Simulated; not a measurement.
# C2Nd, PBE +U: a self-consistent calculation at fixed positions

Program: an electronic-structure code (development build), plane waves with its own PAW datasets. The cell is strained, with displaced atoms. It was generated, and needn't be a real material.

## Input

Lengths are in Å, energies in eV and positions fractional. Keys for the starting density, mixing and convergence are left out.

```yaml
crystal:
  lattice:
    - [0.04839, 3.916939, -0.053792]
    - [3.902551, 0.04839, -0.037691]
    - [2.006996, 2.027656, -3.164603]
  atoms:
    - { symbol: C, position: [0.378681, 0.361879, 0.202645] }
    - { symbol: C, position: [0.642664, 0.623396, 0.791914] }
    - { symbol: Nd, position: [0.00157, 0.000588, 0.997044] }
kpoints:
  mp_grid: { grid: [6, 6, 6], shift: [0.0, 0.0, 0.0] }
magnetization:
  spin_polarized: true
scf:
  occupations: { method: fermi_dirac }
hamiltonian:
  pseudopotentials: { kind: paw }
  xc: pbe
  hubbard:
    projectors: all-electron-ortho-atomic
    sites: [{ species: Nd, l: f, u_eff: 6.98 }]
basis:
  ecutwfc: 420
```

## Result

- Free energy: -7832.2895 eV per cell, -2610.7632 eV per atom (its zero depends on the PAW datasets)
- Energy extrapolated to zero smearing: -7832.2729 eV per cell
- Valence electrons: 22
- k-points at the start of the run: 112
- Spin: collinear
- Total spin moment of the cell: about 3.1 μB

Electrons near each atom are the smooth valence density's integral over a sphere (radii in Å: C 1.06, Nd 1.40). The spheres may overlap, only waves up to 11 Å⁻¹ are summed, and the values aren't ionic charges. The spin moments are the program's own, from other spheres that don't overlap.

| Atom | Electrons | Spin moment, μB |
|---|---|---|
| C 1 | 4.18 | -0.01 |
| C 2 | 4.18 | -0.01 |
| Nd 3 | 11.46 | 2.93 |

Eigenvalues of the Hubbard occupation matrices (spin up; spin down):

- Nd 3 4f: 0.00 0.01 0.01 0.02 1.00 1.00 1.00; 0.00 0.00 0.00 0.00 0.01 0.01 0.02

Long-wave Fourier components of the smooth valence density, as its integral over the cell times exp(-iG·r), in electrons:

| h k l | d, Å | Re | Im |
|---|---|---|---|
| 1 0 1 | 3.358 | 2.65 | 0.30 |
| 0 1 1 | 3.336 | 2.65 | -0.19 |
| 0 1 0 | 3.279 | 3.76 | -0.19 |
| 1 0 0 | 3.275 | 3.79 | 0.16 |
| 0 0 1 | 3.118 | 7.92 | 0.14 |
| 1 1 1 | 2.798 | 10.1 | 0.01 |
| 1 -1 0 | 2.730 | 10.0 | -0.53 |
| 1 1 2 | 2.118 | 5.23 | 0.11 |
| 1 -1 1 | 2.060 | 4.08 | -0.02 |
| 1 1 0 | 2.048 | 3.10 | -0.04 |
| 1 -1 -1 | 2.048 | 3.98 | -0.17 |
| 2 0 1 | 1.957 | 5.13 | -0.26 |
| 0 2 1 | 1.951 | 5.09 | 0.28 |
| 1 0 2 | 1.857 | 2.88 | 0.06 |

This state isn't known to be the ground state. An open f shell has many self-consistent states, and a run often ends in a higher one.
